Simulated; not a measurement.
# Sr2Cu3S2O2, PBE: a self-consistent calculation at fixed positions

Program: an electronic-structure code (development build), plane waves with its own PAW datasets. The cell is disordered. It was generated, and needn't be a real material.

## Input

Lengths are in Å, energies in eV and positions fractional. Keys for the starting density, mixing and convergence are left out.

```yaml
crystal:
  lattice:
    - [5.099988, 0.410504, 0.903863]
    - [0.260477, 5.839396, -0.15869]
    - [-0.461736, -0.064981, 5.336492]
  atoms:
    - { symbol: Sr, position: [0.738773, 0.286796, 0.624398] }
    - { symbol: Sr, position: [0.603878, 0.742877, 0.006691] }
    - { symbol: Cu, position: [0.117792, 0.537601, 0.08484] }
    - { symbol: S, position: [0.36739, 0.181716, 0.079193] }
    - { symbol: S, position: [0.469903, 0.782426, 0.516041] }
    - { symbol: Cu, position: [0.087887, 0.934713, 0.869895] }
    - { symbol: Cu, position: [0.267463, 0.173418, 0.524729] }
    - { symbol: O, position: [0.751212, 0.147783, 0.106682] }
    - { symbol: O, position: [0.033834, 0.07475, 0.250077] }
kpoints:
  mp_grid: { grid: [4, 3, 4], shift: [0.0, 0.0, 0.0] }
magnetization:
  spin_polarized: false
scf:
  occupations: { method: fermi_dirac }
  lower_state_search: "off"
hamiltonian:
  pseudopotentials: { kind: paw }
  xc: pbe
basis:
  ecutwfc: 420
```

## Result

- Free energy: -29898.9394 eV per cell, -3322.1044 eV per atom (its zero depends on the PAW datasets)
- Energy extrapolated to zero smearing: -29898.8647 eV per cell
- Valence electrons: 101
- k-points at the start of the run: 26
- Spin: not polarised

Electrons near each atom are the smooth valence density's integral over a sphere (radii in Å: Sr 1.40, Cu 1.40, S 1.32, O 0.95). The spheres may overlap, only waves up to 11 Å⁻¹ are summed, and the values aren't ionic charges.

| Atom | Electrons |
|---|---|
| Sr 1 | 8.11 |
| Sr 2 | 8.22 |
| Cu 3 | 18.37 |
| S 4 | 5.51 |
| S 5 | 5.33 |
| Cu 6 | 18.52 |
| Cu 7 | 18.61 |
| O 8 | 5.53 |
| O 9 | 5.54 |

Long-wave Fourier components of the smooth valence density, as its integral over the cell times exp(-iG·r), in electrons:

| h k l | d, Å | Re | Im |
|---|---|---|---|
| 0 1 0 | 5.798 | 16.3 | -10.6 |
| 0 0 1 | 5.328 | 15.4 | 0.81 |
| 1 0 0 | 5.137 | 16.9 | -26.0 |
| 1 1 0 | 4.102 | -1.25 | -3.71 |
| 0 1 -1 | 4.033 | -4.29 | 10.4 |
| 1 0 1 | 3.884 | 18.3 | 1.80 |
| 0 1 1 | 3.822 | -9.97 | 33.7 |
| 1 -1 0 | 3.631 | 7.23 | -6.98 |
| 1 0 -1 | 3.537 | 17.6 | 2.88 |
| 1 1 1 | 3.309 | 19.5 | 29.3 |
| 1 1 -1 | 3.194 | 2.18 | 5.05 |
| 1 -1 1 | 3.151 | 4.20 | 16.5 |
| 0 2 0 | 2.899 | 3.14 | -14.6 |
| 1 -1 -1 | 2.870 | -27.9 | -0.69 |

This state isn't known to be the ground state.
